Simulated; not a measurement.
# Cu7BaAs4, r2SCAN: a self-consistent calculation at fixed positions

Program: an electronic-structure code (development build), plane waves with its own PAW datasets. The cell is a crystal's, with a point defect. It was generated, and needn't be a real material.

## Input

Lengths are in Å, energies in eV and positions fractional. Keys for the starting density, mixing and convergence are left out.

```yaml
crystal:
  lattice:
    - [0.009218, -0.008615, 4.019577]
    - [5.313486, -5.299784, 2.033276]
    - [5.303765, 5.299281, -2.008994]
  atoms:
    - { symbol: Cu, position: [0.354129, 0.633238, 0.375097] }
    - { symbol: Cu, position: [0.59037, 0.362712, 0.612114] }
    - { symbol: Cu, position: [0.972108, 0.389817, 0.364676] }
    - { symbol: Cu, position: [0.657828, 0.550625, 0.889178] }
    - { symbol: Cu, position: [0.186314, 0.129066, 0.547247] }
    - { symbol: Cu, position: [0.296269, 0.468236, 0.118002] }
    - { symbol: Cu, position: [0.791977, 0.905434, 0.435281] }
    - { symbol: Ba, position: [0.010194, 0.007294, 0.012275] }
    - { symbol: As, position: [0.451866, 0.788554, 0.664999] }
    - { symbol: As, position: [0.269704, 0.327902, 0.798915] }
    - { symbol: As, position: [0.589807, 0.179591, 0.326273] }
    - { symbol: As, position: [0.764681, 0.650845, 0.186242] }
kpoints:
  mp_grid: { grid: [5, 3, 3], shift: [0.5, 0.0, 0.5] }
magnetization:
  spin_polarized: false
scf:
  occupations: { method: fermi_dirac }
  lower_state_search: "off"
hamiltonian:
  pseudopotentials: { kind: paw }
  xc: r2scan
basis:
  ecutwfc: 500
```

## Result

- Free energy: -71843.2619 eV per cell, -5986.9385 eV per atom (its zero depends on the PAW datasets)
- Energy extrapolated to zero smearing: -71843.1812 eV per cell
- Valence electrons: 203
- k-points at the start of the run: 23
- Spin: not polarised

Electrons near each atom are the smooth valence density's integral over a sphere (radii in Å: Cu 1.40, Ba 1.40, As 1.40). The spheres may overlap, only waves up to 11 Å⁻¹ are summed, and the values aren't ionic charges.

| Atom | Electrons |
|---|---|
| Cu 1 | 18.69 |
| Cu 2 | 18.69 |
| Cu 3 | 18.64 |
| Cu 4 | 18.60 |
| Cu 5 | 18.58 |
| Cu 6 | 18.64 |
| Cu 7 | 18.54 |
| Ba 8 | 7.30 |
| As 9 | 13.97 |
| As 10 | 14.20 |
| As 11 | 14.35 |
| As 12 | 14.38 |

Long-wave Fourier components of the smooth valence density, as its integral over the cell times exp(-iG·r), in electrons:

| h k l | d, Å | Re | Im |
|---|---|---|---|
| 0 1 0 | 7.498 | -42.6 | -13.2 |
| 0 0 1 | 7.498 | -41.1 | -17.6 |
| 0 1 1 | 5.309 | -16.1 | 20.2 |
| 0 1 -1 | 5.295 | -36.8 | 4.21 |
| 1 1 0 | 3.765 | 2.33 | -5.02 |
| 1 1 -1 | 3.763 | -31.7 | -3.97 |
| 1 0 -1 | 3.753 | -7.22 | 18.5 |
| 1 0 0 | 3.753 | -26.5 | -0.09 |
| 0 2 0 | 3.749 | 8.66 | 5.68 |
| 0 0 2 | 3.749 | 3.97 | 15.4 |
| 0 2 1 | 3.357 | 6.10 | -23.7 |
| 0 1 2 | 3.357 | 17.7 | -6.88 |
| 0 2 -1 | 3.350 | 44.1 | -0.34 |
| 0 1 -2 | 3.350 | 26.3 | 4.35 |

This state isn't known to be the ground state.
